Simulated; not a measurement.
# AlBe2Ge6, r2SCAN: a self-consistent calculation at fixed positions

Program: an electronic-structure code (development build), plane waves with its own PAW datasets. The cell is a crystal's, with a point defect. It was generated, and needn't be a real material.

## Input

Lengths are in Å, energies in eV and positions fractional. Keys for the starting density, mixing and convergence are left out.

```yaml
crystal:
  lattice:
    - [2.302977, 4.001217, -0.016577]
    - [-2.30095, 4.000046, -0.01221]
    - [-0.006739, -0.025645, 7.156637]
  atoms:
    - { symbol: Al, position: [0.492031, 0.493625, 0.499186] }
    - { symbol: Be, position: [0.468237, 0.011917, 0.823168] }
    - { symbol: Be, position: [0.987413, 0.492379, 0.142846] }
    - { symbol: Ge, position: [0.221279, 0.13454, 0.50696] }
    - { symbol: Ge, position: [0.877935, 0.295606, 0.844476] }
    - { symbol: Ge, position: [0.664553, 0.214235, 0.17906] }
    - { symbol: Ge, position: [0.836614, 0.825252, 0.490436] }
    - { symbol: Ge, position: [0.141199, 0.693619, 0.823645] }
    - { symbol: Ge, position: [0.34079, 0.846655, 0.172651] }
kpoints:
  mp_grid: { grid: [5, 5, 3], shift: [0.0, 0.0, 0.5] }
magnetization:
  spin_polarized: false
scf:
  occupations: { method: fermi_dirac }
  lower_state_search: "off"
hamiltonian:
  pseudopotentials: { kind: paw }
  xc: r2scan
basis:
  ecutwfc: 500
```

## Result

- Free energy: -26538.1953 eV per cell, -2948.6884 eV per atom (its zero depends on the PAW datasets)
- Energy extrapolated to zero smearing: -26538.1453 eV per cell
- Valence electrons: 91
- k-points at the start of the run: 38
- Spin: not polarised

Electrons near each atom are the smooth valence density's integral over a sphere (radii in Å: Al 1.40, Be 1.31, Ge 1.40). The spheres may overlap, only waves up to 11 Å⁻¹ are summed, and the values aren't ionic charges.

| Atom | Electrons |
|---|---|
| Al 1 | 2.41 |
| Be 2 | 1.69 |
| Be 3 | 1.70 |
| Ge 4 | 13.24 |
| Ge 5 | 13.11 |
| Ge 6 | 13.11 |
| Ge 7 | 13.14 |
| Ge 8 | 13.09 |
| Ge 9 | 13.06 |

Long-wave Fourier components of the smooth valence density, as its integral over the cell times exp(-iG·r), in electrons:

| h k l | d, Å | Re | Im |
|---|---|---|---|
| 0 0 1 | 7.157 | -1.77 | -0.85 |
| 1 1 0 | 4.001 | 9.66 | -2.32 |
| 1 0 0 | 3.991 | 9.92 | -2.32 |
| 0 1 0 | 3.990 | 13.0 | -0.56 |
| 0 0 2 | 3.578 | -1.62 | 1.51 |
| 1 1 -1 | 3.503 | 22.1 | -1.77 |
| 1 0 -1 | 3.494 | -6.85 | -19.0 |
| 0 1 -1 | 3.488 | -9.33 | 8.69 |
| 0 1 1 | 3.482 | -11.6 | -14.9 |
| 1 1 1 | 3.481 | 19.1 | -5.09 |
| 1 0 1 | 3.478 | -1.29 | 22.1 |
| 1 1 -2 | 2.677 | -17.8 | 0.11 |
| 1 0 -2 | 2.671 | 8.01 | -17.9 |
| 0 1 -2 | 2.666 | 9.34 | 10.9 |

This state isn't known to be the ground state.
